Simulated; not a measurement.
# Ca2Mg4Sb4, PBE: a self-consistent calculation at fixed positions

Program: an electronic-structure code (development build), plane waves with its own PAW datasets. The cell is strained, with displaced atoms. It was generated, and needn't be a real material.

## Input

Lengths are in Å, energies in eV and positions fractional. Keys for the starting density, mixing and convergence are left out.

```yaml
crystal:
  lattice:
    - [6.930669, 4.081275, 0.132153]
    - [-2.22762, 3.938202, -0.075387]
    - [0.168793, -0.044143, 7.404807]
  atoms:
    - { symbol: Ca, position: [0.982113, 0.035271, 0.006598] }
    - { symbol: Ca, position: [0.478939, 0.527223, 0.934453] }
    - { symbol: Mg, position: [0.196335, 0.493864, 0.631533] }
    - { symbol: Mg, position: [0.686, 0.922852, 0.640945] }
    - { symbol: Mg, position: [0.299843, 0.950011, 0.370444] }
    - { symbol: Mg, position: [0.829249, 0.432249, 0.336989] }
    - { symbol: Sb, position: [0.18012, 0.495425, 0.265016] }
    - { symbol: Sb, position: [0.689011, 0.975154, 0.23712] }
    - { symbol: Sb, position: [0.344555, 0.998963, 0.762958] }
    - { symbol: Sb, position: [0.819766, 0.446847, 0.752584] }
kpoints:
  mp_grid: { grid: [3, 4, 3], shift: [0.5, 0.5, 0.5] }
magnetization:
  spin_polarized: false
scf:
  occupations: { method: fermi_dirac }
  lower_state_search: "off"
hamiltonian:
  pseudopotentials: { kind: paw }
  xc: pbe
basis:
  ecutwfc: 420
```

## Result

- Free energy: -37271.4796 eV per cell, -3727.1480 eV per atom (its zero depends on the PAW datasets)
- Energy extrapolated to zero smearing: -37271.4788 eV per cell
- Valence electrons: 120
- k-points at the start of the run: 18
- Spin: not polarised

Electrons near each atom are the smooth valence density's integral over a sphere (radii in Å: Ca 1.40, Mg 1.40, Sb 1.40). The spheres may overlap, only waves up to 11 Å⁻¹ are summed, and the values aren't ionic charges.

| Atom | Electrons |
|---|---|
| Ca 1 | 8.46 |
| Ca 2 | 8.55 |
| Mg 3 | 9.01 |
| Mg 4 | 9.04 |
| Mg 5 | 9.08 |
| Mg 6 | 9.07 |
| Sb 7 | 13.39 |
| Sb 8 | 13.33 |
| Sb 9 | 13.40 |
| Sb 10 | 13.35 |

Long-wave Fourier components of the smooth valence density, as the integral over the cell of the density times exp(-iG·r), in electrons:

| h k l | d, Å | Re | Im |
|---|---|---|---|
| 1 0 0 | 8.038 | -0.14 | 0.40 |
| 0 0 1 | 7.399 | -5.21 | 2.48 |
| 1 0 1 | 5.537 | -0.73 | -4.46 |
| 1 0 -1 | 5.355 | -0.95 | 11.4 |
| 0 1 0 | 4.522 | -0.19 | 0.02 |
| 2 0 0 | 4.019 | -35.3 | 6.60 |
| 1 1 0 | 3.972 | -13.7 | -5.24 |
| 0 1 -1 | 3.917 | 1.92 | -0.41 |
| 1 -1 0 | 3.911 | -20.2 | 12.3 |
| 0 1 1 | 3.802 | 3.21 | -4.33 |
| 0 0 2 | 3.699 | -36.6 | 5.94 |
| 2 0 1 | 3.583 | 8.75 | 9.67 |
| 1 -1 1 | 3.524 | 32.9 | 2.78 |
| 1 1 -1 | 3.519 | 1.95 | 0.14 |

This state isn't known to be the ground state.
